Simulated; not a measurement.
# GeNb3, PBEsol: a self-consistent calculation at fixed positions

Program: an electronic-structure code (development build), plane waves with its own PAW datasets. The cell is a known structure type with other elements put in, then strained and with its atoms displaced. It was generated, and needn't be a real material.

## Input

Lengths are in Å, energies in eV and positions fractional. Keys for the starting density, mixing and convergence are left out.

```yaml
crystal:
  lattice:
    - [4.313995, -0.008978, -0.014862]
    - [-0.008978, 4.379958, -0.001219]
    - [-0.014862, -0.001219, 4.373891]
  atoms:
    - { symbol: Ge, position: [0.979328, 0.977891, 0.979083] }
    - { symbol: Nb, position: [0.024535, 0.49659, 0.533115] }
    - { symbol: Nb, position: [0.495487, 0.96547, 0.51013] }
    - { symbol: Nb, position: [0.502825, 0.499035, 0.027949] }
kpoints:
  mp_grid: { grid: [4, 4, 4], shift: [0.0, 0.0, 0.0] }
magnetization:
  spin_polarized: false
scf:
  occupations: { method: fermi_dirac, width: 0.0233 }
  lower_state_search: "off"
hamiltonian:
  pseudopotentials: { kind: paw }
  xc: pbesol
basis:
  ecutwfc: 420
```

## Result

- Free energy: -17739.0505 eV per cell, -4434.7626 eV per atom (its zero depends on the PAW datasets)
- Energy extrapolated to zero smearing: -17739.0443 eV per cell
- Valence electrons: 53
- k-points at the start of the run: 36
- Spin: not polarised

Electrons near each atom are the smooth valence density's integral over a sphere (radii in Å: Ge 1.40, Nb 1.40). The spheres may overlap, only waves up to 11 Å⁻¹ are summed, and the values aren't ionic charges.

| Atom | Electrons |
|---|---|
| Ge 1 | 12.88 |
| Nb 2 | 11.18 |
| Nb 3 | 11.17 |
| Nb 4 | 11.16 |

Long-wave Fourier components of the smooth valence density, as the integral over the cell of the density times exp(-iG·r), in electrons:

| h k l | d, Å | Re | Im |
|---|---|---|---|
| 0 1 0 | 4.380 | 1.79 | 3.40 |
| 0 0 1 | 4.374 | 2.09 | 2.41 |
| 1 0 0 | 4.314 | 1.95 | -0.07 |
| 0 1 -1 | 3.096 | 3.12 | -1.54 |
| 0 1 1 | 3.094 | 2.63 | 1.41 |
| 1 0 -1 | 3.082 | 3.00 | -0.83 |
| 1 -1 0 | 3.080 | 3.16 | 2.30 |
| 1 1 0 | 3.067 | 2.86 | 1.75 |
| 1 0 1 | 3.061 | 3.19 | 6.09 |
| 1 -1 -1 | 2.523 | 24.6 | -0.86 |
| 1 1 -1 | 2.518 | 24.3 | 4.09 |
| 1 -1 1 | 2.513 | 24.0 | -3.35 |
| 1 1 1 | 2.505 | 23.4 | 1.51 |
| 0 2 0 | 2.190 | 20.1 | 4.16 |

This state isn't known to be the ground state.
